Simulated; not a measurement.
# F6CdTi, PBE +U: a self-consistent calculation at fixed positions

Program: an electronic-structure code (development build), plane waves with its own PAW datasets. The cell is strained, with displaced atoms. It was generated, and needn't be a real material.

## Input

Lengths are in Å, energies in eV and positions fractional. Keys for the starting density, mixing and convergence are left out.

```yaml
crystal:
  lattice:
    - [5.239857, 0.032733, 0.025167]
    - [-2.591581, 4.559785, -0.043775]
    - [-2.58827, 1.477235, 4.565059]
  atoms:
    - { symbol: F, position: [0.356565, 0.992562, 0.169544] }
    - { symbol: F, position: [0.07332, 0.21807, 0.24802] }
    - { symbol: F, position: [0.802465, 0.670932, 0.23257] }
    - { symbol: F, position: [0.613002, 0.05959, 0.802806] }
    - { symbol: F, position: [0.948009, 0.80094, 0.762914] }
    - { symbol: F, position: [0.251252, 0.410819, 0.799999] }
    - { symbol: Cd, position: [0.001415, 0.994532, 0.992189] }
    - { symbol: Ti, position: [0.508604, 0.470974, 0.519017] }
kpoints:
  mp_grid: { grid: [4, 4, 4], shift: [0.0, 0.0, 0.5] }
magnetization:
  spin_polarized: true
scf:
  occupations: { method: fermi_dirac }
hamiltonian:
  pseudopotentials: { kind: paw }
  xc: pbe
  hubbard:
    projectors: all-electron-ortho-atomic
    sites: [{ species: Ti, l: d, u_eff: 3.21 }]
basis:
  ecutwfc: 420
```

## Result

- Free energy: -15596.9446 eV per cell, -1949.6181 eV per atom (its zero depends on the PAW datasets)
- Energy extrapolated to zero smearing: -15596.9215 eV per cell
- Valence electrons: 74
- k-points at the start of the run: 32
- Spin: collinear
- Total spin moment of the cell: about 1.9 μB

Electrons near each atom are the smooth valence density's integral over a sphere (radii in Å: F 0.96, Cd 1.40, Ti 1.40). The spheres may overlap, only waves up to 11 Å⁻¹ are summed, and the values aren't ionic charges. The spin moments are the program's own, from other spheres that don't overlap.

| Atom | Electrons | Spin moment, μB |
|---|---|---|
| F 1 | 6.91 | 0.21 |
| F 2 | 6.70 | 0.02 |
| F 3 | 6.83 | 0.03 |
| F 4 | 6.72 | 0.08 |
| F 5 | 6.80 | 0.04 |
| F 6 | 6.70 | 0.05 |
| Cd 7 | 21.17 | 0.28 |
| Ti 8 | 10.17 | 0.85 |

Eigenvalues of the Hubbard occupation matrices (spin up; spin down):

- Ti 8 3d: 0.07 0.08 0.16 0.20 0.99; 0.04 0.05 0.06 0.12 0.15

Long-wave Fourier components of the smooth valence density, as the integral over the cell of the density times exp(-iG·r), in electrons:

| h k l | d, Å | Re | Im |
|---|---|---|---|
| 0 0 1 | 4.588 | 15.8 | 2.06 |
| 0 1 0 | 4.360 | 14.4 | -1.09 |
| 1 0 0 | 4.341 | 12.2 | -1.63 |
| 1 -1 -1 | 4.277 | 11.0 | 1.87 |
| 1 -1 0 | 3.806 | 28.1 | -4.55 |
| 1 0 -1 | 3.805 | 21.6 | 0.32 |
| 0 1 1 | 3.786 | 25.1 | -0.10 |
| 0 1 -1 | 2.768 | 22.4 | 2.36 |
| 1 0 1 | 2.751 | 16.0 | -4.86 |
| 1 -1 -2 | 2.718 | 19.4 | -2.03 |
| 1 1 0 | 2.651 | 4.30 | 5.21 |
| 1 -2 -1 | 2.622 | 6.78 | -5.58 |
| 2 -1 -1 | 2.620 | 2.88 | -4.46 |
| 1 -1 1 | 2.367 | -0.21 | -0.84 |

This state isn't known to be the ground state.
